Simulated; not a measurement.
# Ir4Ho2, PBE +U: a self-consistent calculation at fixed positions

Program: an electronic-structure code (development build), plane waves with its own PAW datasets. The cell matches entry 1537873 of the Crystallography Open Database, at 1.024 times its volume per atom.

## Input

Lengths are in Å, energies in eV and positions fractional. Keys for the starting density, mixing and convergence are left out.

```yaml
crystal:
  lattice:
    - [0.0, 3.77478359, 3.77478359]
    - [3.77478359, 0.0, 3.77478359]
    - [3.77478359, 3.77478359, 0.0]
  atoms:
    - { symbol: Ir, position: [0.625, 0.625, 0.625], spin: 1.0 }
    - { symbol: Ir, position: [0.125, 0.625, 0.625], spin: 1.0 }
    - { symbol: Ir, position: [0.625, 0.625, 0.125], spin: 1.0 }
    - { symbol: Ir, position: [0.625, 0.125, 0.625], spin: 1.0 }
    - { symbol: Ho, position: [0.0, 0.0, 0.0], spin: 4.0 }
    - { symbol: Ho, position: [0.25, 0.25, 0.25], spin: 4.0 }
kpoints:
  mp_grid: { grid: [4, 4, 4], shift: [0.0, 0.0, 0.0] }
magnetization:
  spin_polarized: true
scf:
  occupations: { method: methfessel_paxton, width: 0.0914 }
hamiltonian:
  pseudopotentials: { kind: paw }
  xc: pbe
  hubbard:
    projectors: all-electron-ortho-atomic
    sites: [{ species: Ho, l: f, u_eff: 4.7 }]
basis:
  ecutwfc: 420
```

## Result

- Free energy: -70383.2754 eV per cell, -11730.5459 eV per atom (its zero depends on the PAW datasets)
- Energy extrapolated to zero smearing: -70383.2744 eV per cell
- Valence electrons: 110
- k-points at the start of the run: 36 (the crystal's symmetry wasn't imposed)
- Spin: collinear
- Total spin moment of the cell: about 7.9 μB

Electrons near each atom are the smooth valence density's integral over a sphere (radii in Å: Ir 1.40, Ho 1.40). The spheres may overlap, only waves up to 11 Å⁻¹ are summed, and the values aren't ionic charges. The spin moments are the program's own, from other spheres that don't overlap.

| Atom | Electrons | Spin moment, μB |
|---|---|---|
| Ir 1 | 16.15 | -0.07 |
| Ir 2 | 16.15 | -0.07 |
| Ir 3 | 16.15 | -0.07 |
| Ir 4 | 16.15 | -0.07 |
| Ho 5 | 18.85 | 4.03 |
| Ho 6 | 18.85 | 4.03 |

Long-wave Fourier components of the smooth valence density, as its integral over the cell times exp(-iG·r), in electrons:

| h k l | d, Å | Re | Im |
|---|---|---|---|
| 0 1 0 | 4.359 | -1.97 | 1.97 |
| 1 0 0 | 4.359 | -1.97 | 1.98 |
| 0 0 1 | 4.359 | -1.97 | 1.97 |
| 1 1 1 | 4.359 | -1.98 | -1.97 |
| 1 -1 0 | 2.669 | 24.4 | 0.00 |
| 0 1 -1 | 2.669 | 24.4 | 0.00 |
| 1 0 -1 | 2.669 | 24.4 | 0.00 |
| 1 2 1 | 2.669 | 24.4 | 0.00 |
| 2 1 1 | 2.669 | 24.4 | 0.00 |
| 1 1 2 | 2.669 | 24.4 | 0.00 |
| 0 2 1 | 2.276 | 20.6 | 20.6 |
| 1 1 -1 | 2.276 | 20.6 | -20.6 |
| 1 2 0 | 2.276 | 20.6 | 20.6 |
| 1 -1 1 | 2.276 | 20.6 | -20.6 |

This state isn't known to be the ground state. An open f shell has many self-consistent states, and a run often ends in a higher one.
